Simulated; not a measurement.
# Er3In3Rh3, PBE: a self-consistent calculation at fixed positions

Program: an electronic-structure code (development build), plane waves with its own PAW datasets. The cell matches entry 1524357 of the Crystallography Open Database, at 1.050 times its volume per atom.

## Input

Lengths are in Å, energies in eV and positions fractional. Keys for the starting density, mixing and convergence are left out.

```yaml
crystal:
  lattice:
    - [7.58245, 0.0, 0.0]
    - [-3.791225, 6.566599, 0.0]
    - [0.0, 0.0, 3.899459]
  atoms:
    - { symbol: Er, position: [0.585, 0.0, 0.5] }
    - { symbol: Er, position: [0.415, 0.415, 0.5] }
    - { symbol: Er, position: [0.0, 0.585, 0.5] }
    - { symbol: In, position: [0.245, 0.0, 0.0] }
    - { symbol: In, position: [0.755, 0.755, 0.0] }
    - { symbol: In, position: [0.0, 0.245, 0.0] }
    - { symbol: Rh, position: [0.0, 0.0, 0.5] }
    - { symbol: Rh, position: [0.3333, 0.6667, 0.0] }
    - { symbol: Rh, position: [0.6667, 0.3333, 0.0] }
kpoints:
  mp_grid: { grid: [3, 3, 5], shift: [0.0, 0.0, 0.0] }
magnetization:
  spin_polarized: false
scf:
  occupations: { method: fermi_dirac }
  lower_state_search: "off"
hamiltonian:
  pseudopotentials: { kind: paw }
  xc: pbe
basis:
  ecutwfc: 420
```

## Result

- Free energy: -72266.2562 eV per cell, -8029.5840 eV per atom (its zero depends on the PAW datasets)
- Energy extrapolated to zero smearing: -72265.3968 eV per cell
- Valence electrons: 156
- k-points at the start of the run: 12
- Spin: not polarised

Electrons near each atom are the smooth valence density's integral over a sphere (radii in Å: Er 1.40, In 1.40, Rh 1.40). The spheres may overlap, only waves up to 11 Å⁻¹ are summed, and the values aren't ionic charges.

| Atom | Electrons |
|---|---|
| Er 1 | 20.01 |
| Er 2 | 20.01 |
| Er 3 | 20.01 |
| In 4 | 11.61 |
| In 5 | 11.61 |
| In 6 | 11.61 |
| Rh 7 | 16.41 |
| Rh 8 | 16.21 |
| Rh 9 | 16.21 |

Long-wave Fourier components of the smooth valence density, as its integral over the cell times exp(-iG·r), in electrons:

| h k l | d, Å | Re | Im |
|---|---|---|---|
| 0 1 0 | 6.567 | -2.19 | 0.00 |
| 1 0 0 | 6.567 | -2.19 | 0.00 |
| 1 -1 0 | 6.567 | -2.21 | 0.00 |
| 0 0 1 | 3.900 | -9.93 | 0.00 |
| 1 1 0 | 3.791 | 9.06 | 13.9 |
| 1 -2 0 | 3.791 | 9.06 | 13.9 |
| 2 -1 0 | 3.791 | 9.06 | -13.9 |
| 0 1 1 | 3.353 | -3.48 | 0.00 |
| 0 1 -1 | 3.353 | -3.48 | 0.00 |
| 1 0 1 | 3.353 | -3.48 | 0.00 |
| 1 0 -1 | 3.353 | -3.48 | 0.00 |
| 1 -1 1 | 3.353 | -3.49 | 0.00 |
| 1 -1 -1 | 3.353 | -3.49 | 0.00 |
| 0 2 0 | 3.283 | 22.0 | 0.00 |

This state isn't known to be the ground state.
